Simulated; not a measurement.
# Ba2CaMoO6, LDA: a self-consistent calculation at fixed positions

Program: an electronic-structure code (development build), plane waves with its own PAW datasets. The cell is strained, with displaced atoms. It was generated, and needn't be a real material.

## Input

Lengths are in Å, energies in eV and positions fractional. Keys for the starting density, mixing and convergence are left out.

```yaml
crystal:
  lattice:
    - [0.058717, 4.367416, 4.47758]
    - [4.093414, 0.182276, 4.354021]
    - [4.312466, 4.462909, -0.036776]
  atoms:
    - { symbol: Ba, position: [0.239385, 0.286853, 0.243594] }
    - { symbol: Ba, position: [0.732025, 0.754715, 0.725375] }
    - { symbol: Ca, position: [0.979171, 0.029638, 0.016804] }
    - { symbol: Mo, position: [0.531466, 0.504284, 0.465185] }
    - { symbol: O, position: [0.733105, 0.29136, 0.259061] }
    - { symbol: O, position: [0.275694, 0.7333, 0.246849] }
    - { symbol: O, position: [0.293716, 0.73972, 0.709463] }
    - { symbol: O, position: [0.717142, 0.254714, 0.742855] }
    - { symbol: O, position: [0.245165, 0.312419, 0.735721] }
    - { symbol: O, position: [0.717663, 0.714284, 0.259913] }
kpoints:
  mp_grid: { grid: [4, 4, 4], shift: [0.0, 0.0, 0.5] }
magnetization:
  spin_polarized: false
scf:
  occupations: { method: cold, width: 0.0923 }
  lower_state_search: "off"
hamiltonian:
  pseudopotentials: { kind: paw }
  xc: lda
basis:
  ecutwfc: 420
```

## Result

- Free energy: -21516.6724 eV per cell, -2151.6672 eV per atom (its zero depends on the PAW datasets)
- Energy extrapolated to zero smearing: -21516.6724 eV per cell
- Valence electrons: 80
- k-points at the start of the run: 32
- Spin: not polarised

Electrons near each atom are the smooth valence density's integral over a sphere (radii in Å: Ba 1.40, Ca 1.40, Mo 1.40, O 0.95). The spheres may overlap, only waves up to 11 Å⁻¹ are summed, and the values aren't ionic charges.

| Atom | Electrons |
|---|---|
| Ba 1 | 7.31 |
| Ba 2 | 7.32 |
| Ca 3 | 8.73 |
| Mo 4 | 13.87 |
| O 5 | 5.82 |
| O 6 | 5.60 |
| O 7 | 5.59 |
| O 8 | 5.59 |
| O 9 | 5.56 |
| O 10 | 5.75 |

Long-wave Fourier components of the smooth valence density, as its integral over the cell times exp(-iG·r), in electrons:

| h k l | d, Å | Re | Im |
|---|---|---|---|
| 0 0 1 | 5.112 | -6.24 | -3.14 |
| 1 1 1 | 5.051 | -7.05 | -1.26 |
| 1 0 0 | 4.951 | -8.12 | 2.79 |
| 0 1 0 | 4.767 | -10.0 | -0.54 |
| 1 1 0 | 4.431 | 17.0 | -3.82 |
| 1 0 1 | 4.316 | 16.8 | -0.74 |
| 0 1 1 | 4.165 | 16.3 | 0.16 |
| 2 1 1 | 3.126 | 12.4 | -4.68 |
| 1 1 2 | 3.101 | 11.1 | 0.44 |
| 1 0 -1 | 3.094 | 11.4 | -1.26 |
| 0 1 -1 | 3.059 | 11.4 | -4.96 |
| 1 2 1 | 2.978 | 12.3 | 0.37 |
| 1 -1 0 | 2.903 | 10.2 | 3.64 |
| 1 1 -1 | 2.680 | 1.98 | 3.81 |

This state isn't known to be the ground state.
